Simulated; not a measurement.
# EuSi2Al2, PBE: a self-consistent calculation at fixed positions

Program: an electronic-structure code (development build), plane waves with its own PAW datasets. The cell matches entry 1519097 of the Crystallography Open Database, at 1.011 times its volume per atom.

## Input

Lengths are in Å, energies in eV and positions fractional. Keys for the starting density, mixing and convergence are left out.

```yaml
crystal:
  lattice:
    - [2.098102, 3.634017, 0.0]
    - [-2.098102, 3.634017, 0.0]
    - [0.0, 0.0, 7.285397]
  atoms:
    - { symbol: Eu, position: [0.0, 0.0, 0.0] }
    - { symbol: Si, position: [0.33333, 0.33334, 0.2617] }
    - { symbol: Si, position: [0.66667, 0.66666, 0.7383] }
    - { symbol: Al, position: [0.33333, 0.33334, 0.6298] }
    - { symbol: Al, position: [0.66667, 0.66666, 0.3702] }
kpoints:
  mp_grid: { grid: [5, 5, 3], shift: [0.0, 0.0, 0.0] }
magnetization:
  spin_polarized: false
scf:
  occupations: { method: fermi_dirac }
  lower_state_search: "off"
hamiltonian:
  pseudopotentials: { kind: paw }
  xc: pbe
basis:
  ecutwfc: 420
```

## Result

- Free energy: -11108.2754 eV per cell, -2221.6551 eV per atom (its zero depends on the PAW datasets)
- Energy extrapolated to zero smearing: -11107.8274 eV per cell
- Valence electrons: 31
- k-points at the start of the run: 12
- Spin: not polarised

Electrons near each atom are the smooth valence density's integral over a sphere (radii in Å: Eu 1.40, Si 1.40, Al 1.40). The spheres may overlap, only waves up to 11 Å⁻¹ are summed, and the values aren't ionic charges.

| Atom | Electrons |
|---|---|
| Eu 1 | 14.73 |
| Si 2 | 3.39 |
| Si 3 | 3.39 |
| Al 4 | 2.05 |
| Al 5 | 2.05 |

Long-wave Fourier components of the smooth valence density, as its integral over the cell times exp(-iG·r), in electrons:

| h k l | d, Å | Re | Im |
|---|---|---|---|
| 0 0 1 | 7.285 | 11.5 | 0.00 |
| 0 0 2 | 3.643 | 7.59 | 0.00 |
| 1 1 0 | 3.634 | 8.51 | 0.00 |
| 0 1 0 | 3.634 | 8.51 | 0.00 |
| 1 0 0 | 3.634 | 8.51 | 0.00 |
| 1 1 1 | 3.252 | 12.4 | 0.00 |
| 1 1 -1 | 3.252 | 9.28 | 0.00 |
| 0 1 1 | 3.252 | 9.28 | 0.00 |
| 0 1 -1 | 3.252 | 12.4 | 0.00 |
| 1 0 1 | 3.252 | 9.28 | 0.00 |
| 1 0 -1 | 3.252 | 12.4 | 0.00 |
| 0 1 2 | 2.573 | 8.78 | 0.00 |
| 0 1 -2 | 2.573 | 9.01 | 0.00 |
| 1 0 2 | 2.573 | 8.78 | 0.00 |

This state isn't known to be the ground state.
